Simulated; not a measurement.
# Ag2Ga2Br8, PBE with spin-orbit coupling: a self-consistent calculation at fixed positions

Program: an electronic-structure code (development build), plane waves with its own PAW datasets. The cell is a known structure type with other elements put in, at an estimated volume. It was generated, and needn't be a real material.

## Input

Lengths are in Å, energies in eV and positions fractional. Keys for the starting density, mixing and convergence are left out.

```yaml
crystal:
  lattice:
    - [5.660614, 0.0, 0.0]
    - [0.0, 5.660614, 0.0]
    - [0.0, 0.0, 10.669492]
  atoms:
    - { symbol: Ag, position: [0.0, 0.0, 0.5] }
    - { symbol: Ag, position: [0.0, 0.0, 0.0] }
    - { symbol: Ga, position: [0.0, 0.5, 0.25] }
    - { symbol: Ga, position: [0.5, 0.0, 0.75] }
    - { symbol: Br, position: [0.2329, 0.26724, 0.37595] }
    - { symbol: Br, position: [0.26724, 0.7671, 0.62405] }
    - { symbol: Br, position: [0.7671, 0.73276, 0.37595] }
    - { symbol: Br, position: [0.73276, 0.2329, 0.62405] }
    - { symbol: Br, position: [0.2329, 0.73276, 0.12405] }
    - { symbol: Br, position: [0.26724, 0.2329, 0.87595] }
    - { symbol: Br, position: [0.7671, 0.26724, 0.12405] }
    - { symbol: Br, position: [0.73276, 0.7671, 0.87595] }
kpoints:
  mp_grid: { grid: [3, 3, 2], shift: [0.5, 0.5, 0.0] }
magnetization:
  noncollinear: true
  spin_orbit: true
scf:
  occupations: { method: cold, width: 0.1062 }
hamiltonian:
  pseudopotentials: { kind: paw_fr }
  xc: pbe
basis:
  ecutwfc: 420
```

## Result

- Free energy: -45026.1469 eV per cell, -3752.1789 eV per atom (its zero depends on the PAW datasets)
- Energy extrapolated to zero smearing: -45026.1469 eV per cell
- Valence electrons: 120
- k-points at the start of the run: 6
- Spin: spinor wavefunctions, with every site's spin moment under 0.01 μB

Electrons near each atom are the smooth valence density's integral over a sphere (radii in Å: Ag 1.40, Ga 1.40, Br 1.40). The spheres may overlap, only waves up to 11 Å⁻¹ are summed, and the values aren't ionic charges.

| Atom | Electrons |
|---|---|
| Ag 1 | 18.42 |
| Ag 2 | 18.42 |
| Ga 3 | 12.41 |
| Ga 4 | 12.41 |
| Br 5 | 6.24 |
| Br 6 | 6.24 |
| Br 7 | 6.24 |
| Br 8 | 6.24 |
| Br 9 | 6.24 |
| Br 10 | 6.24 |
| Br 11 | 6.24 |
| Br 12 | 6.24 |

Long-wave Fourier components of the smooth valence density, as its integral over the cell times exp(-iG·r), in electrons:

| h k l | d, Å | Re | Im |
|---|---|---|---|
| 0 1 0 | 5.661 | 33.3 | 0.00 |
| 1 0 0 | 5.661 | 33.3 | 0.00 |
| 0 0 2 | 5.335 | 10.9 | 0.00 |
| 0 1 1 | 5.000 | 0.00 | 25.0 |
| 0 1 -1 | 5.000 | 0.00 | -25.0 |
| 1 0 1 | 5.000 | 0.00 | -25.0 |
| 1 0 -1 | 5.000 | 0.00 | 25.0 |
| 1 1 0 | 4.003 | 9.05 | 0.00 |
| 1 -1 0 | 4.003 | 9.05 | 0.00 |
| 0 1 2 | 3.882 | 29.2 | 0.00 |
| 0 1 -2 | 3.882 | 29.2 | 0.00 |
| 1 0 2 | 3.882 | 29.2 | 0.00 |
| 1 0 -2 | 3.882 | 29.2 | 0.00 |
| 1 1 2 | 3.202 | 45.1 | -25.3 |

This state isn't known to be the ground state.
